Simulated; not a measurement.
# Ni2Si2Dy, a composed functional: a self-consistent calculation at fixed positions

Program: an electronic-structure code (development build), plane waves with its own PAW datasets. The cell is a known structure type with other elements put in, at an estimated volume. It was generated, and needn't be a real material.

## Input

Lengths are in Å, energies in eV and positions fractional. Keys for the starting density, mixing and convergence are left out.

```yaml
crystal:
  lattice:
    - [0.0, 3.962663, 0.0]
    - [3.962663, 0.0, 0.0]
    - [1.981331, 1.981331, -4.741873]
  atoms:
    - { symbol: Ni, position: [0.75, 0.25, 0.5] }
    - { symbol: Ni, position: [0.25, 0.75, 0.5] }
    - { symbol: Si, position: [0.37, 0.37, 0.26] }
    - { symbol: Si, position: [0.63, 0.63, 0.74] }
    - { symbol: Dy, position: [0.0, 0.0, 0.0] }
kpoints:
  mp_grid: { grid: [5, 5, 4], shift: [0.5, 0.5, 0.0] }
magnetization:
  spin_polarized: false
scf:
  occupations: { method: fermi_dirac }
  lower_state_search: "off"
hamiltonian:
  pseudopotentials: { kind: paw }
  xc: { exchange: rpbe, correlation: pbe }
basis:
  ecutwfc: 420
```

## Result

- Free energy: -23584.1066 eV per cell, -4716.8213 eV per atom (its zero depends on the PAW datasets)
- Energy extrapolated to zero smearing: -23583.6899 eV per cell
- Valence electrons: 64
- k-points at the start of the run: 33
- Spin: not polarised

Electrons near each atom are the smooth valence density's integral over a sphere (radii in Å: Ni 1.38, Si 1.40, Dy 1.40). The spheres may overlap, only waves up to 11 Å⁻¹ are summed, and the values aren't ionic charges.

| Atom | Electrons |
|---|---|
| Ni 1 | 18.05 |
| Ni 2 | 18.05 |
| Si 3 | 3.77 |
| Si 4 | 3.77 |
| Dy 5 | 17.94 |

Long-wave Fourier components of the smooth valence density, as its integral over the cell times exp(-iG·r), in electrons:

| h k l | d, Å | Re | Im |
|---|---|---|---|
| 0 0 1 | 4.742 | -16.0 | 0.00 |
| 0 1 0 | 3.656 | 12.0 | 0.00 |
| 0 1 1 | 3.656 | 12.0 | 0.00 |
| 1 0 0 | 3.656 | 12.0 | 0.00 |
| 1 0 1 | 3.656 | 12.0 | 0.00 |
| 1 1 1 | 2.802 | -12.6 | 0.00 |
| 1 -1 0 | 2.802 | -12.6 | 0.00 |
| 0 1 -1 | 2.471 | 11.6 | 0.00 |
| 1 0 -1 | 2.471 | 11.6 | 0.00 |
| 0 1 2 | 2.471 | 11.6 | 0.00 |
| 1 0 2 | 2.471 | 11.6 | 0.00 |
| 1 1 0 | 2.412 | 34.5 | 0.00 |
| 1 -1 1 | 2.412 | 34.5 | 0.00 |
| 1 -1 -1 | 2.412 | 34.5 | 0.00 |

This state isn't known to be the ground state.
